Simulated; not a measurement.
# Si4I4Rh4, PBE with spin-orbit coupling: a self-consistent calculation at fixed positions

Program: an electronic-structure code (development build), plane waves with its own PAW datasets. The cell is a known structure type with other elements put in, at an estimated volume. It was generated, and needn't be a real material.

## Input

Lengths are in Å, energies in eV and positions fractional. Keys for the starting density, mixing and convergence are left out.

```yaml
crystal:
  lattice:
    - [7.46194, 0.0, 0.0]
    - [0.0, 4.392066, 0.0]
    - [0.0, 0.0, 8.554389]
  atoms:
    - { symbol: Si, position: [0.7788, 0.25, 0.6345] }
    - { symbol: Si, position: [0.7212, 0.75, 0.1345] }
    - { symbol: Si, position: [0.2788, 0.25, 0.8655] }
    - { symbol: Si, position: [0.2212, 0.75, 0.3655] }
    - { symbol: I, position: [0.0263, 0.25, 0.1728] }
    - { symbol: I, position: [0.4737, 0.75, 0.6728] }
    - { symbol: I, position: [0.5263, 0.25, 0.3272] }
    - { symbol: I, position: [0.9737, 0.75, 0.8272] }
    - { symbol: Rh, position: [0.1473, 0.25, 0.5659] }
    - { symbol: Rh, position: [0.3527, 0.75, 0.0659] }
    - { symbol: Rh, position: [0.6473, 0.25, 0.9341] }
    - { symbol: Rh, position: [0.8527, 0.75, 0.4341] }
kpoints:
  mp_grid: { grid: [3, 4, 2], shift: [0.0, 0.0, 0.0] }
magnetization:
  noncollinear: true
  spin_orbit: true
scf:
  occupations: { method: fermi_dirac }
hamiltonian:
  pseudopotentials: { kind: paw_fr }
  xc: pbe
basis:
  ecutwfc: 420
```

## Result

- Free energy: -58218.9402 eV per cell, -4851.5784 eV per atom (its zero depends on the PAW datasets)
- Energy extrapolated to zero smearing: -58218.7599 eV per cell
- Valence electrons: 152
- k-points at the start of the run: 12
- Spin: spinor wavefunctions, with every site's spin moment under 0.01 μB

Electrons near each atom are the smooth valence density's integral over a sphere (radii in Å: Si 1.40, I 1.40, Rh 1.40). The spheres may overlap, only waves up to 11 Å⁻¹ are summed, and the values aren't ionic charges.

| Atom | Electrons |
|---|---|
| Si 1 | 2.85 |
| Si 2 | 2.85 |
| Si 3 | 2.85 |
| Si 4 | 2.85 |
| I 5 | 14.99 |
| I 6 | 14.99 |
| I 7 | 14.99 |
| I 8 | 14.99 |
| Rh 9 | 15.89 |
| Rh 10 | 15.89 |
| Rh 11 | 15.89 |
| Rh 12 | 15.89 |

Long-wave Fourier components of the smooth valence density, as its integral over the cell times exp(-iG·r), in electrons:

| h k l | d, Å | Re | Im |
|---|---|---|---|
| 1 0 1 | 5.623 | -7.55 | 0.00 |
| 1 0 -1 | 5.623 | -7.55 | 0.00 |
| 0 0 2 | 4.277 | 6.34 | 0.00 |
| 0 1 1 | 3.907 | -17.2 | 0.00 |
| 0 1 -1 | 3.907 | 17.2 | 0.00 |
| 2 0 0 | 3.731 | 24.9 | 0.00 |
| 1 0 2 | 3.711 | -29.3 | 0.00 |
| 1 0 -2 | 3.711 | 29.3 | 0.00 |
| 1 1 1 | 3.461 | 27.7 | 0.00 |
| 1 1 -1 | 3.461 | 27.7 | 0.00 |
| 1 -1 1 | 3.461 | -27.7 | 0.00 |
| 1 -1 -1 | 3.461 | -27.7 | 0.00 |
| 2 0 1 | 3.420 | 4.04 | 0.00 |
| 2 0 -1 | 3.420 | -4.04 | 0.00 |

This state isn't known to be the ground state.
